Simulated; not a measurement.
# K6B2P4, RPBE: a self-consistent calculation at fixed positions

Program: an electronic-structure code (development build), plane waves with its own PAW datasets. The cell is strained, with displaced atoms. It was generated, and needn't be a real material.

## Input

Lengths are in Å, energies in eV and positions fractional. Keys for the starting density, mixing and convergence are left out.

```yaml
crystal:
  lattice:
    - [4.495997, 4.344958, 0.069401]
    - [4.587982, -4.441783, -0.067062]
    - [3.129813, -0.162499, -8.342132]
  atoms:
    - { symbol: K, position: [0.165152, 0.262531, 0.51992] }
    - { symbol: K, position: [0.770496, 0.841759, 0.969935] }
    - { symbol: K, position: [0.87167, 0.77411, 0.48997] }
    - { symbol: K, position: [0.281029, 0.168317, 0.005365] }
    - { symbol: B, position: [0.718452, 0.27315, 0.748714] }
    - { symbol: B, position: [0.286962, 0.704706, 0.235378] }
    - { symbol: K, position: [0.325108, 0.64713, 0.751437] }
    - { symbol: K, position: [0.67716, 0.330201, 0.245727] }
    - { symbol: P, position: [0.567899, 0.155115, 0.661768] }
    - { symbol: P, position: [0.899015, 0.397576, 0.86796] }
    - { symbol: P, position: [0.39986, 0.862541, 0.347527] }
    - { symbol: P, position: [0.154437, 0.59902, 0.137275] }
kpoints:
  mp_grid: { grid: [3, 3, 2], shift: [0.5, 0.0, 0.0] }
magnetization:
  spin_polarized: false
scf:
  occupations: { method: fermi_dirac }
  lower_state_search: "off"
hamiltonian:
  pseudopotentials: { kind: paw }
  xc: rpbe
basis:
  ecutwfc: 420
```

## Result

- Free energy: -12605.5238 eV per cell, -1050.4603 eV per atom (its zero depends on the PAW datasets)
- Energy extrapolated to zero smearing: -12605.5237 eV per cell
- Valence electrons: 80
- k-points at the start of the run: 10
- Spin: not polarised

Electrons near each atom are the smooth valence density's integral over a sphere (radii in Å: K 1.40, B 1.15, P 1.39). The spheres may overlap, only waves up to 11 Å⁻¹ are summed, and the values aren't ionic charges.

| Atom | Electrons |
|---|---|
| K 1 | 7.86 |
| K 2 | 7.86 |
| K 3 | 7.84 |
| K 4 | 7.88 |
| B 5 | 3.00 |
| B 6 | 3.25 |
| K 7 | 7.87 |
| K 8 | 7.84 |
| P 9 | 4.88 |
| P 10 | 4.48 |
| P 11 | 4.62 |
| P 12 | 4.95 |

Long-wave Fourier components of the smooth valence density, as the integral over the cell of the density times exp(-iG·r), in electrons:

| h k l | d, Å | Re | Im |
|---|---|---|---|
| 0 0 1 | 8.340 | 1.52 | 1.77 |
| 0 1 0 | 6.137 | -2.64 | -1.29 |
| 1 0 0 | 6.083 | -0.79 | -2.62 |
| 0 1 1 | 5.755 | 1.28 | -0.68 |
| 1 0 1 | 5.559 | -1.74 | 1.44 |
| 1 1 1 | 4.477 | -3.34 | -2.35 |
| 1 0 -1 | 4.452 | -3.03 | 0.18 |
| 0 1 -1 | 4.400 | -0.13 | -0.14 |
| 1 -1 0 | 4.391 | -1.29 | -0.35 |
| 1 1 0 | 4.253 | -5.68 | 5.55 |
| 0 0 2 | 4.170 | 4.89 | 0.71 |
| 0 1 2 | 3.997 | 7.88 | 2.18 |
| 1 -1 -1 | 3.936 | 6.90 | -2.33 |
| 1 0 2 | 3.879 | 8.69 | 0.29 |

This state isn't known to be the ground state.
